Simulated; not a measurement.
# Sr2MoFeO6, PBE: a self-consistent calculation at fixed positions

Program: an electronic-structure code (development build), plane waves with its own PAW datasets. The cell is strained, with displaced atoms. It was generated, and needn't be a real material.

## Input

Lengths are in Å, energies in eV and positions fractional. Keys for the starting density, mixing and convergence are left out.

```yaml
crystal:
  lattice:
    - [-0.019859, 5.489876, 0.004716]
    - [5.48249, -0.019859, -0.01874]
    - [2.744611, 2.731663, -3.920903]
  atoms:
    - { symbol: Sr, position: [0.751137, 0.246063, 0.496594] }
    - { symbol: Sr, position: [0.2487, 0.763788, 0.501711] }
    - { symbol: Mo, position: [0.48624, 0.468745, 0.000322] }
    - { symbol: Fe, position: [0.978202, 0.004722, 0.983604] }
    - { symbol: O, position: [0.239941, 0.212267, 0.552972] }
    - { symbol: O, position: [0.752824, 0.749334, 0.472849] }
    - { symbol: O, position: [0.242278, 0.253462, 0.010608] }
    - { symbol: O, position: [0.239756, 0.744389, 0.021078] }
    - { symbol: O, position: [0.771701, 0.751115, 0.984911] }
    - { symbol: O, position: [0.74847, 0.264417, 0.99019] }
kpoints:
  mp_grid: { grid: [4, 4, 5], shift: [0.5, 0.5, 0.5] }
magnetization:
  spin_polarized: false
scf:
  occupations: { method: fermi_dirac }
  lower_state_search: "off"
hamiltonian:
  pseudopotentials: { kind: paw }
  xc: pbe
basis:
  ecutwfc: 420
```

## Result

- Free energy: -19935.5973 eV per cell, -1993.5597 eV per atom (its zero depends on the PAW datasets)
- Energy extrapolated to zero smearing: -19935.5558 eV per cell
- Valence electrons: 86
- k-points at the start of the run: 40
- Spin: not polarised

Electrons near each atom are the smooth valence density's integral over a sphere (radii in Å: Sr 1.40, Mo 1.40, Fe 1.40, O 0.95). The spheres may overlap, only waves up to 11 Å⁻¹ are summed, and the values aren't ionic charges.

| Atom | Electrons |
|---|---|
| Sr 1 | 8.07 |
| Sr 2 | 8.08 |
| Mo 3 | 13.71 |
| Fe 4 | 17.39 |
| O 5 | 5.77 |
| O 6 | 5.69 |
| O 7 | 5.84 |
| O 8 | 5.67 |
| O 9 | 5.73 |
| O 10 | 5.81 |

Long-wave Fourier components of the smooth valence density, as the integral over the cell of the density times exp(-iG·r), in electrons:

| h k l | d, Å | Re | Im |
|---|---|---|---|
| 0 1 1 | 4.505 | 3.24 | -0.79 |
| 1 0 0 | 4.498 | 4.90 | 0.95 |
| 1 0 1 | 4.491 | 4.56 | 2.19 |
| 0 1 0 | 4.476 | 4.61 | -2.07 |
| 0 0 1 | 3.914 | 20.4 | 1.82 |
| 1 -1 0 | 3.893 | 20.0 | -1.25 |
| 1 1 1 | 3.865 | 19.6 | 6.39 |
| 1 -1 -1 | 2.769 | 17.5 | -0.93 |
| 1 1 2 | 2.755 | 17.1 | 4.99 |
| 1 -1 1 | 2.752 | 17.6 | 3.49 |
| 1 1 0 | 2.745 | 17.3 | 2.22 |
| 2 0 1 | 2.745 | 16.5 | 5.23 |
| 0 2 1 | 2.741 | 16.8 | 4.87 |
| 0 1 2 | 2.362 | 1.45 | 0.56 |

This state isn't known to be the ground state. Spin polarisation was switched off, and a magnetic state may lie much lower.
